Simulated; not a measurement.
# Tb2Cl8Ge2K2, RPBE: a self-consistent calculation at fixed positions

Program: an electronic-structure code (development build), plane waves with its own PAW datasets. The cell is a known structure type with other elements put in, then strained and with its atoms displaced. It was generated, and needn't be a real material.

## Input

Lengths are in Å, energies in eV and positions fractional. Keys for the starting density, mixing and convergence are left out.

```yaml
crystal:
  lattice:
    - [6.324872, -0.134058, -0.111794]
    - [-0.1384, 6.940746, 0.089227]
    - [-2.756795, 0.164034, 8.302519]
  atoms:
    - { symbol: Tb, position: [0.291629, 0.30153, 0.483449] }
    - { symbol: Tb, position: [0.718796, 0.783095, 0.562413] }
    - { symbol: Cl, position: [0.459814, 0.036062, 0.703575] }
    - { symbol: Cl, position: [0.515591, 0.544517, 0.289573] }
    - { symbol: Cl, position: [0.52652, 0.504282, 0.728602] }
    - { symbol: Cl, position: [0.454679, 0.019377, 0.274379] }
    - { symbol: Ge, position: [0.295688, 0.747278, 0.680188] }
    - { symbol: Ge, position: [0.722532, 0.259493, 0.315892] }
    - { symbol: Cl, position: [0.868113, 0.245616, 0.156081] }
    - { symbol: Cl, position: [0.058458, 0.732127, 0.82247] }
    - { symbol: Cl, position: [0.057941, 0.707199, 0.414175] }
    - { symbol: Cl, position: [0.92711, 0.214218, 0.573508] }
    - { symbol: K, position: [0.798786, 0.776741, 0.068636] }
    - { symbol: K, position: [0.242496, 0.248371, 0.932134] }
kpoints:
  mp_grid: { grid: [3, 3, 2], shift: [0.5, 0.5, 0.0] }
magnetization:
  spin_polarized: false
scf:
  occupations: { method: fermi_dirac }
  lower_state_search: "off"
hamiltonian:
  pseudopotentials: { kind: paw }
  xc: rpbe
basis:
  ecutwfc: 420
```

## Result

- Free energy: -40260.9549 eV per cell, -2875.7825 eV per atom (its zero depends on the PAW datasets)
- Energy extrapolated to zero smearing: -40260.0989 eV per cell
- Valence electrons: 140
- k-points at the start of the run: 10
- Spin: not polarised

Electrons near each atom are the smooth valence density's integral over a sphere (radii in Å: Tb 1.40, Cl 1.28, Ge 1.40, K 1.40). The spheres may overlap, only waves up to 11 Å⁻¹ are summed, and the values aren't ionic charges.

| Atom | Electrons |
|---|---|
| Tb 1 | 17.03 |
| Tb 2 | 16.99 |
| Cl 3 | 6.41 |
| Cl 4 | 6.32 |
| Cl 5 | 6.42 |
| Cl 6 | 6.32 |
| Ge 7 | 13.42 |
| Ge 8 | 13.79 |
| Cl 9 | 6.55 |
| Cl 10 | 6.38 |
| Cl 11 | 6.32 |
| Cl 12 | 6.38 |
| K 13 | 7.83 |
| K 14 | 7.82 |

Long-wave Fourier components of the smooth valence density, as its integral over the cell times exp(-iG·r), in electrons:

| h k l | d, Å | Re | Im |
|---|---|---|---|
| 0 0 1 | 8.251 | -39.9 | 4.69 |
| 0 1 0 | 6.935 | -2.32 | 0.25 |
| 1 0 0 | 5.965 | -13.3 | 1.32 |
| 1 0 -1 | 5.838 | -11.0 | 3.60 |
| 0 1 1 | 5.375 | -23.0 | 1.78 |
| 0 1 -1 | 5.245 | 29.1 | -1.92 |
| 1 -1 0 | 4.593 | 9.88 | 2.42 |
| 1 -1 -1 | 4.575 | -1.92 | -13.9 |
| 1 1 0 | 4.455 | -8.36 | 8.05 |
| 1 1 -1 | 4.365 | 3.32 | 0.65 |
| 1 0 1 | 4.216 | 30.9 | 0.40 |
| 0 0 2 | 4.125 | -0.03 | -7.91 |
| 1 0 -2 | 4.084 | 4.13 | -5.37 |
| 1 -1 1 | 3.617 | -8.59 | -0.96 |

This state isn't known to be the ground state.
